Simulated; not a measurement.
# Cs2Sb2O4, r2SCAN with spin-orbit coupling: a self-consistent calculation at fixed positions

Program: an electronic-structure code (development build), plane waves with its own PAW datasets. The cell is strained, with displaced atoms. It was generated, and needn't be a real material.

## Input

Lengths are in Å, energies in eV and positions fractional. Keys for the starting density, mixing and convergence are left out.

```yaml
crystal:
  lattice:
    - [3.845951, 4.835454, 0.014485]
    - [3.955124, -4.92597, -0.007047]
    - [2.832832, -0.04335, -4.675606]
  atoms:
    - { symbol: Cs, position: [0.629466, 0.354322, 0.762033] }
    - { symbol: Cs, position: [0.370481, 0.644089, 0.26169] }
    - { symbol: Sb, position: [0.08806, 0.945026, 0.742558] }
    - { symbol: Sb, position: [0.919152, 0.067688, 0.237069] }
    - { symbol: O, position: [0.771609, 0.844567, 0.698551] }
    - { symbol: O, position: [0.133489, 0.210819, 0.790797] }
    - { symbol: O, position: [0.204909, 0.135557, 0.312972] }
    - { symbol: O, position: [0.857994, 0.799964, 0.177798] }
kpoints:
  mp_grid: { grid: [4, 3, 4], shift: [0.5, 0.5, 0.5] }
magnetization:
  noncollinear: true
  spin_orbit: true
scf:
  occupations: { method: fermi_dirac, width: 0.0134 }
hamiltonian:
  pseudopotentials: { kind: paw_fr }
  xc: r2scan
basis:
  ecutwfc: 500
```

## Result

- Free energy: -26598.1402 eV per cell, -3324.7675 eV per atom (its zero depends on the PAW datasets)
- Energy extrapolated to zero smearing: -26598.1402 eV per cell
- Valence electrons: 72
- k-points at the start of the run: 24
- Spin: spinor wavefunctions, with every site's spin moment under 0.01 μB

Electrons near each atom are the smooth valence density's integral over a sphere (radii in Å: Cs 1.40, Sb 1.40, O 0.95). The spheres may overlap, only waves up to 11 Å⁻¹ are summed, and the values aren't ionic charges.

| Atom | Electrons |
|---|---|
| Cs 1 | 6.71 |
| Cs 2 | 6.72 |
| Sb 3 | 13.96 |
| Sb 4 | 13.83 |
| O 5 | 5.71 |
| O 6 | 5.92 |
| O 7 | 5.81 |
| O 8 | 5.88 |

Long-wave Fourier components of the smooth valence density, as the integral over the cell of the density times exp(-iG·r), in electrons:

| h k l | d, Å | Re | Im |
|---|---|---|---|
| 0 1 0 | 5.554 | 25.1 | -0.56 |
| 1 0 0 | 5.466 | 22.2 | -0.07 |
| 1 -1 0 | 4.880 | 32.3 | 1.00 |
| 0 1 1 | 4.726 | 0.60 | -0.35 |
| 0 0 1 | 4.678 | 0.34 | 0.58 |
| 1 0 1 | 4.651 | 3.54 | 1.96 |
| 1 1 1 | 3.801 | 3.60 | 0.09 |
| 1 -1 -1 | 3.385 | -14.8 | -0.04 |
| 1 -1 1 | 3.369 | 15.0 | 0.74 |
| 1 1 0 | 3.338 | 14.5 | -1.96 |
| 0 2 1 | 3.033 | -24.0 | -0.02 |
| 0 1 -1 | 2.996 | -0.04 | 0.30 |
| 1 0 -1 | 2.987 | -1.38 | 2.27 |
| 2 0 1 | 2.966 | 28.7 | 1.00 |

This state isn't known to be the ground state.
